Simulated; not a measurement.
# P4Nb8, r2SCAN: a self-consistent calculation at fixed positions

Program: an electronic-structure code (development build), plane waves with its own PAW datasets. The cell is a known structure type with other elements put in, then strained and with its atoms displaced. It was generated, and needn't be a real material.

## Input

Lengths are in Å, energies in eV and positions fractional. Keys for the starting density, mixing and convergence are left out.

```yaml
crystal:
  lattice:
    - [6.839494, 0.074566, -0.178892]
    - [0.038664, 3.651839, 0.06853]
    - [-0.216585, 0.160012, 8.461702]
  atoms:
    - { symbol: P, position: [0.268541, 0.268067, 0.6403] }
    - { symbol: P, position: [0.258777, 0.806475, 0.151006] }
    - { symbol: P, position: [0.74287, 0.237703, 0.867808] }
    - { symbol: P, position: [0.736398, 0.712954, 0.358692] }
    - { symbol: Nb, position: [0.143093, 0.278907, 0.940074] }
    - { symbol: Nb, position: [0.348124, 0.695178, 0.415241] }
    - { symbol: Nb, position: [0.653954, 0.263772, 0.568675] }
    - { symbol: Nb, position: [0.875355, 0.764722, 0.049802] }
    - { symbol: Nb, position: [0.997804, 0.266365, 0.308487] }
    - { symbol: Nb, position: [0.465507, 0.741085, 0.821778] }
    - { symbol: Nb, position: [0.519413, 0.230146, 0.174156] }
    - { symbol: Nb, position: [0.978317, 0.7583, 0.67708] }
kpoints:
  mp_grid: { grid: [3, 5, 2], shift: [0.0, 0.5, 0.5] }
magnetization:
  spin_polarized: false
scf:
  occupations: { method: fermi_dirac }
  lower_state_search: "off"
hamiltonian:
  pseudopotentials: { kind: paw }
  xc: r2scan
basis:
  ecutwfc: 500
```

## Result

- Free energy: -39553.0280 eV per cell, -3296.0857 eV per atom (its zero depends on the PAW datasets)
- Energy extrapolated to zero smearing: -39552.9004 eV per cell
- Valence electrons: 124
- k-points at the start of the run: 15
- Spin: not polarised

Electrons near each atom are the smooth valence density's integral over a sphere (radii in Å: P 1.39, Nb 1.40). The spheres may overlap, only waves up to 11 Å⁻¹ are summed, and the values aren't ionic charges.

| Atom | Electrons |
|---|---|
| P 1 | 4.81 |
| P 2 | 5.15 |
| P 3 | 4.93 |
| P 4 | 4.91 |
| Nb 5 | 11.44 |
| Nb 6 | 11.51 |
| Nb 7 | 11.40 |
| Nb 8 | 11.51 |
| Nb 9 | 11.25 |
| Nb 10 | 11.20 |
| Nb 11 | 11.28 |
| Nb 12 | 11.14 |

Long-wave Fourier components of the smooth valence density, as its integral over the cell times exp(-iG·r), in electrons:

| h k l | d, Å | Re | Im |
|---|---|---|---|
| 0 0 1 | 8.448 | 2.38 | -1.01 |
| 1 0 0 | 6.831 | 1.11 | -0.15 |
| 1 0 -1 | 5.453 | 7.20 | -2.04 |
| 1 0 1 | 5.181 | 5.67 | -1.54 |
| 0 0 2 | 4.224 | -1.14 | 0.72 |
| 1 0 -2 | 3.680 | -10.2 | 2.53 |
| 0 1 0 | 3.649 | -3.93 | -0.47 |
| 1 0 2 | 3.512 | 13.8 | 0.45 |
| 2 0 0 | 3.416 | 13.7 | 4.25 |
| 0 1 1 | 3.398 | -5.08 | -0.20 |
| 0 1 -1 | 3.304 | 12.4 | 0.08 |
| 1 1 0 | 3.250 | 3.00 | 3.41 |
| 2 0 -1 | 3.226 | -1.86 | 1.27 |
| 1 -1 0 | 3.188 | -1.76 | 1.54 |

This state isn't known to be the ground state.
